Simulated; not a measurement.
# Er2Zn2Sb2, RPBE: a self-consistent calculation at fixed positions

Program: an electronic-structure code (development build), plane waves with its own PAW datasets. The cell is a known structure type with other elements put in, at an estimated volume. It was generated, and needn't be a real material.

## Input

Lengths are in Å, energies in eV and positions fractional. Keys for the starting density, mixing and convergence are left out.

```yaml
crystal:
  lattice:
    - [2.365866, 4.097798, 0.0]
    - [-2.365866, 4.097798, 0.0]
    - [0.0, 0.0, 7.60904]
  atoms:
    - { symbol: Er, position: [0.0, 0.0, 0.25] }
    - { symbol: Er, position: [0.0, 0.0, 0.75] }
    - { symbol: Zn, position: [0.3333, 0.3334, 0.0619] }
    - { symbol: Zn, position: [0.6666, 0.6667, 0.5619] }
    - { symbol: Sb, position: [0.3333, 0.3334, 0.4778] }
    - { symbol: Sb, position: [0.6666, 0.6667, 0.9778] }
kpoints:
  mp_grid: { grid: [5, 5, 3], shift: [0.0, 0.0, 0.5] }
magnetization:
  spin_polarized: false
scf:
  occupations: { method: gaussian, width: 0.1459 }
  lower_state_search: "off"
hamiltonian:
  pseudopotentials: { kind: paw }
  xc: rpbe
basis:
  ecutwfc: 420
```

## Result

- Free energy: -43833.6828 eV per cell, -7305.6138 eV per atom (its zero depends on the PAW datasets)
- Energy extrapolated to zero smearing: -43833.4409 eV per cell
- Valence electrons: 98
- k-points at the start of the run: 24
- Spin: not polarised

Electrons near each atom are the smooth valence density's integral over a sphere (radii in Å: Er 1.40, Zn 1.40, Sb 1.40). The spheres may overlap, only waves up to 11 Å⁻¹ are summed, and the values aren't ionic charges.

| Atom | Electrons |
|---|---|
| Er 1 | 20.03 |
| Er 2 | 20.03 |
| Zn 3 | 11.21 |
| Zn 4 | 11.21 |
| Sb 5 | 13.18 |
| Sb 6 | 13.18 |

Long-wave Fourier components of the smooth valence density, as its integral over the cell times exp(-iG·r), in electrons:

| h k l | d, Å | Re | Im |
|---|---|---|---|
| 0 1 0 | 4.098 | 13.6 | 0.01 |
| 1 0 0 | 4.098 | 13.6 | -0.01 |
| 1 1 0 | 4.098 | 13.6 | 0.00 |
| 0 0 2 | 3.804 | 0.57 | -7.50 |
| 0 1 1 | 3.608 | -8.54 | 2.72 |
| 0 1 -1 | 3.608 | 8.54 | 2.72 |
| 1 0 1 | 3.608 | -8.54 | 2.72 |
| 1 0 -1 | 3.608 | 8.54 | 2.72 |
| 1 1 1 | 3.608 | 8.54 | -2.72 |
| 1 1 -1 | 3.608 | -8.54 | -2.72 |
| 0 1 2 | 2.788 | -41.4 | 3.39 |
| 0 1 -2 | 2.788 | -41.4 | -3.38 |
| 1 0 2 | 2.788 | -41.4 | 3.38 |
| 1 0 -2 | 2.788 | -41.4 | -3.39 |

This state isn't known to be the ground state.
